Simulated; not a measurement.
# KI, r2SCAN: a self-consistent calculation at fixed positions

Program: an electronic-structure code (development build), plane waves with its own PAW datasets. The cell is disordered. It was generated, and needn't be a real material.

## Input

Lengths are in Å, energies in eV and positions fractional. Keys for the starting density, mixing and convergence are left out.

```yaml
crystal:
  lattice:
    - [5.551686, 0.51409, 0.448368]
    - [0.079692, 4.066395, -0.091965]
    - [-0.260086, 0.116097, 4.126577]
  atoms:
    - { symbol: K, position: [0.435458, 0.414425, 0.319691] }
    - { symbol: I, position: [0.846923, 0.867159, 0.790443] }
kpoints:
  mp_grid: { grid: [3, 5, 4], shift: [0.0, 0.5, 0.0] }
magnetization:
  spin_polarized: false
scf:
  occupations: { method: gaussian, width: 0.0361 }
  lower_state_search: "off"
hamiltonian:
  pseudopotentials: { kind: paw }
  xc: r2scan
basis:
  ecutwfc: 500
```

## Result

- Free energy: -9073.3081 eV per cell, -4536.6540 eV per atom (its zero depends on the PAW datasets)
- Energy extrapolated to zero smearing: -9073.3081 eV per cell
- Valence electrons: 26
- k-points at the start of the run: 31
- Spin: not polarised

Electrons near each atom are the smooth valence density's integral over a sphere (radii in Å: K 1.40, I 1.40). The spheres may overlap, only waves up to 11 Å⁻¹ are summed, and the values aren't ionic charges.

| Atom | Electrons |
|---|---|
| K 1 | 7.79 |
| I 2 | 15.12 |

Long-wave Fourier components of the smooth valence density, as its integral over the cell times exp(-iG·r), in electrons:

| h k l | d, Å | Re | Im |
|---|---|---|---|
| 1 0 0 | 5.559 | 1.76 | 9.19 |
| 0 0 1 | 4.136 | 0.53 | 6.65 |
| 0 1 0 | 4.044 | 3.10 | 6.15 |
| 1 1 0 | 3.455 | 0.77 | 15.6 |
| 1 0 1 | 3.350 | -7.03 | 13.9 |
| 1 0 -1 | 3.287 | 14.3 | -7.38 |
| 1 -1 0 | 3.112 | 15.5 | 0.67 |
| 0 1 1 | 2.894 | -5.85 | 13.1 |
| 0 1 -1 | 2.888 | 12.7 | -7.27 |
| 2 0 0 | 2.779 | -0.02 | 12.2 |
| 1 1 1 | 2.670 | -6.80 | -3.71 |
| 1 1 -1 | 2.633 | 3.50 | 4.93 |
| 1 -1 1 | 2.498 | -1.18 | 4.79 |
| 1 -1 -1 | 2.475 | 1.83 | -3.77 |

This state isn't known to be the ground state.
